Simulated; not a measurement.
# S8Tl4Au2P2, PBE: a self-consistent calculation at fixed positions

Program: an electronic-structure code (development build), plane waves with its own PAW datasets. The cell is strained, with displaced atoms. It was generated, and needn't be a real material.

## Input

Lengths are in Å, energies in eV and positions fractional. Keys for the starting density, mixing and convergence are left out.

```yaml
crystal:
  lattice:
    - [6.56534, 0.041168, -0.036439]
    - [0.042507, 6.756162, 0.110468]
    - [-0.677543, 0.148011, 8.841]
  atoms:
    - { symbol: S, position: [0.889528, 0.480134, 0.230505] }
    - { symbol: S, position: [0.125679, 0.99562, 0.762276] }
    - { symbol: S, position: [0.115862, 0.507493, 0.778738] }
    - { symbol: S, position: [0.878293, 0.995495, 0.236073] }
    - { symbol: Tl, position: [0.422157, 0.251742, 0.15998] }
    - { symbol: Tl, position: [0.576405, 0.740335, 0.853814] }
    - { symbol: S, position: [0.32072, 0.266574, 0.506178] }
    - { symbol: S, position: [0.70706, 0.756347, 0.495124] }
    - { symbol: Au, position: [0.996514, 0.501878, 0.980595] }
    - { symbol: Au, position: [0.003045, 0.995843, 0.01126] }
    - { symbol: P, position: [0.289878, 0.246262, 0.732164] }
    - { symbol: P, position: [0.716875, 0.741759, 0.26922] }
    - { symbol: Tl, position: [0.773965, 0.25345, 0.545448] }
    - { symbol: Tl, position: [0.216036, 0.740497, 0.459004] }
    - { symbol: S, position: [0.547259, 0.256919, 0.851087] }
    - { symbol: S, position: [0.431107, 0.751432, 0.140699] }
kpoints:
  mp_grid: { grid: [3, 3, 2], shift: [0.0, 0.0, 0.5] }
magnetization:
  spin_polarized: false
scf:
  occupations: { method: cold, width: 0.0425 }
  lower_state_search: "off"
hamiltonian:
  pseudopotentials: { kind: paw }
  xc: pbe
basis:
  ecutwfc: 420
```

## Result

- Free energy: -80807.4360 eV per cell, -5050.4648 eV per atom (its zero depends on the PAW datasets)
- Energy extrapolated to zero smearing: -80807.4360 eV per cell
- Valence electrons: 148
- k-points at the start of the run: 9
- Spin: not polarised

Electrons near each atom are the smooth valence density's integral over a sphere (radii in Å: S 1.32, Tl 1.40, Au 1.40, P 1.39). The spheres may overlap, only waves up to 11 Å⁻¹ are summed, and the values aren't ionic charges.

| Atom | Electrons |
|---|---|
| S 1 | 5.42 |
| S 2 | 5.49 |
| S 3 | 5.90 |
| S 4 | 5.62 |
| Tl 5 | 11.14 |
| Tl 6 | 11.16 |
| S 7 | 5.43 |
| S 8 | 5.43 |
| Au 9 | 18.19 |
| Au 10 | 17.93 |
| P 11 | 5.72 |
| P 12 | 5.44 |
| Tl 13 | 11.15 |
| Tl 14 | 11.14 |
| S 15 | 5.57 |
| S 16 | 5.35 |

Long-wave Fourier components of the smooth valence density, as the integral over the cell of the density times exp(-iG·r), in electrons:

| h k l | d, Å | Re | Im |
|---|---|---|---|
| 0 0 1 | 8.833 | 23.4 | 0.85 |
| 0 1 0 | 6.753 | -2.29 | 0.54 |
| 1 0 0 | 6.543 | 18.4 | -0.45 |
| 1 0 -1 | 5.478 | 14.2 | -1.02 |
| 0 1 1 | 5.454 | 2.63 | -1.99 |
| 0 1 -1 | 5.280 | -2.41 | 4.75 |
| 1 0 1 | 5.062 | 20.6 | -0.19 |
| 1 1 0 | 4.735 | -0.11 | 1.93 |
| 1 -1 0 | 4.664 | 0.86 | -2.24 |
| 0 0 2 | 4.417 | 23.7 | 1.88 |
| 1 -1 -1 | 4.271 | 18.0 | 2.39 |
| 1 1 -1 | 4.237 | -19.5 | -0.45 |
| 1 1 1 | 4.112 | -4.84 | -4.78 |
| 1 -1 1 | 3.991 | 6.53 | -2.54 |

This state isn't known to be the ground state.
